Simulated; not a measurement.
# LaBaYO6Re, PBEsol +U: a self-consistent calculation at fixed positions

Program: an electronic-structure code (development build), plane waves with its own PAW datasets. The cell is a crystal's, with a point defect. It was generated, and needn't be a real material.

## Input

Lengths are in Å, energies in eV and positions fractional. Keys for the starting density, mixing and convergence are left out.

```yaml
crystal:
  lattice:
    - [-0.173503, 4.1401, 4.151872]
    - [3.902227, 0.027527, 3.950842]
    - [3.998832, 4.035675, -0.069078]
  symmetry: { detect: false, time_reversal: true }
  atoms:
    - { symbol: La, position: [0.251938, 0.248341, 0.243843] }
    - { symbol: Ba, position: [0.754855, 0.745972, 0.744611] }
    - { symbol: "Y", position: [0.507419, 0.487466, 0.499901] }
    - { symbol: O, position: [0.748435, 0.242699, 0.248311] }
    - { symbol: O, position: [0.243382, 0.741225, 0.258271] }
    - { symbol: O, position: [0.256528, 0.743055, 0.749572] }
    - { symbol: O, position: [0.752457, 0.25602, 0.738056] }
    - { symbol: O, position: [0.252897, 0.245869, 0.757039] }
    - { symbol: O, position: [0.752582, 0.747094, 0.243118] }
    - { symbol: Re, position: [0.991189, 0.008181, 0.001109], spin: 2.0 }
kpoints:
  mp_grid: { grid: [4, 4, 4], shift: [0.5, 0.0, 0.0] }
magnetization:
  spin_polarized: true
scf:
  occupations: { method: fermi_dirac }
  lower_state_search: "off"
hamiltonian:
  pseudopotentials: { kind: paw }
  xc: pbesol
  hubbard:
    projectors: atomic
    sites: [{ l: d, u_eff: 2.3, site: 9 }]
    double_counting: amf
basis:
  ecutwfc: 420
```

## Result

- Free energy: -29931.4313 eV per cell, -2993.1431 eV per atom (its zero depends on the PAW datasets)
- Energy extrapolated to zero smearing: -29931.4004 eV per cell
- Valence electrons: 83
- k-points at the start of the run: 32
- Spin: collinear
- Total spin moment of the cell: about 2.7 μB

Electrons near each atom are the smooth valence density's integral over a sphere (radii in Å: La 1.40, Ba 1.40, Y 1.40, O 0.95, Re 1.40). The spheres may overlap, only waves up to 11 Å⁻¹ are summed, and the values aren't ionic charges. The spin moments are the program's own, from other spheres that don't overlap.

| Atom | Electrons | Spin moment, μB |
|---|---|---|
| La 1 | 8.04 | 0.06 |
| Ba 2 | 7.43 | 0.01 |
| Y 3 | 10.17 | 0.01 |
| O 4 | 5.78 | 0.09 |
| O 5 | 5.71 | 0.06 |
| O 6 | 5.71 | 0.06 |
| O 7 | 5.76 | 0.07 |
| O 8 | 5.73 | 0.07 |
| O 9 | 5.72 | 0.07 |
| Re 10 | 14.06 | 1.09 |

Eigenvalues of the Hubbard occupation matrices (spin up; spin down):

- Re 10 5d: 0.59 0.60 0.93 0.94 0.96; 0.39 0.41 0.42 0.59 0.60

Long-wave Fourier components of the smooth valence density, as its integral over the cell times exp(-iG·r), in electrons:

| h k l | d, Å | Re | Im |
|---|---|---|---|
| 1 0 0 | 4.878 | 3.61 | 0.34 |
| 0 0 1 | 4.715 | 3.33 | -0.69 |
| 1 1 1 | 4.608 | 3.35 | 0.35 |
| 0 1 0 | 4.568 | 2.87 | -1.74 |
| 1 1 0 | 4.078 | 16.6 | 0.79 |
| 1 0 1 | 4.072 | 16.6 | -0.54 |
| 0 1 1 | 4.030 | 16.6 | -0.75 |
| 1 0 -1 | 2.966 | 11.6 | 0.19 |
| 2 1 1 | 2.928 | 11.3 | 0.31 |
| 1 -1 0 | 2.890 | 11.0 | 0.07 |
| 1 1 2 | 2.840 | 10.7 | -0.17 |
| 0 1 -1 | 2.837 | 10.7 | 0.08 |
| 1 2 1 | 2.776 | 10.2 | -0.09 |
| 2 1 0 | 2.529 | 2.68 | 1.05 |

This state isn't known to be the ground state.
